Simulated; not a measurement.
# PbTe, a composed functional: a self-consistent calculation at fixed positions

Program: an electronic-structure code (development build), plane waves with its own PAW datasets. The cell is a known structure type with other elements put in, at an estimated volume. It was generated, and needn't be a real material.

## Input

Lengths are in Å, energies in eV and positions fractional. Keys for the starting density, mixing and convergence are left out.

```yaml
crystal:
  lattice:
    - [0.0, 3.211274, 3.211274]
    - [3.211274, 0.0, 3.211274]
    - [3.211274, 3.211274, 0.0]
  atoms:
    - { symbol: Pb, position: [0.0, 0.0, 0.0] }
    - { symbol: Te, position: [0.5, 0.5, 0.5] }
kpoints:
  mp_grid: { grid: [3, 3, 3], shift: [0, 0, 0] }
magnetization:
  spin_polarized: false
scf:
  occupations: { method: fermi_dirac }
hamiltonian:
  pseudopotentials: { kind: paw }
  xc: { preset: r2scan0, exx: 0.266 }
basis:
  ecutwfc: 500
```

## Result

The hybrid ran on the mesh above. Its free energy and density were then corrected to a 5×5×5 mesh, by adding the change that an r2SCAN run showed between the two meshes.

- Free energy: -18913.9427 eV per cell, -9456.9713 eV per atom (its zero depends on the PAW datasets)
- Valence electrons: 30
- k-points at the start of the run: 4
- Spin: not polarised

Electrons near each atom are the smooth valence density's integral over a sphere (radii in Å: Pb 1.40, Te 1.40). The spheres may overlap, only waves up to 11 Å⁻¹ are summed, and the values aren't ionic charges.

| Atom | Electrons |
|---|---|
| Pb 1 | 11.86 |
| Te 2 | 14.15 |

Long-wave Fourier components of the smooth valence density, as its integral over the cell times exp(-iG·r), in electrons:

| h k l | d, Å | Re | Im |
|---|---|---|---|
| 0 0 1 | 3.708 | -2.12 | 0.00 |
| 0 1 0 | 3.708 | -2.12 | 0.00 |
| 1 0 0 | 3.708 | -2.12 | 0.00 |
| 1 1 1 | 3.708 | -2.12 | 0.00 |
| 0 1 1 | 3.211 | 17.9 | 0.00 |
| 1 0 1 | 3.211 | 17.9 | 0.00 |
| 1 1 0 | 3.211 | 17.9 | 0.00 |
| 0 1 -1 | 2.271 | 12.3 | 0.00 |
| 1 0 -1 | 2.271 | 12.3 | 0.00 |
| 1 1 2 | 2.271 | 12.3 | 0.00 |
| 1 2 1 | 2.271 | 12.3 | 0.00 |
| 1 -1 0 | 2.271 | 12.3 | 0.00 |
| 2 1 1 | 2.271 | 12.3 | 0.00 |
| 0 1 2 | 1.937 | -1.59 | 0.00 |

This state isn't known to be the ground state.
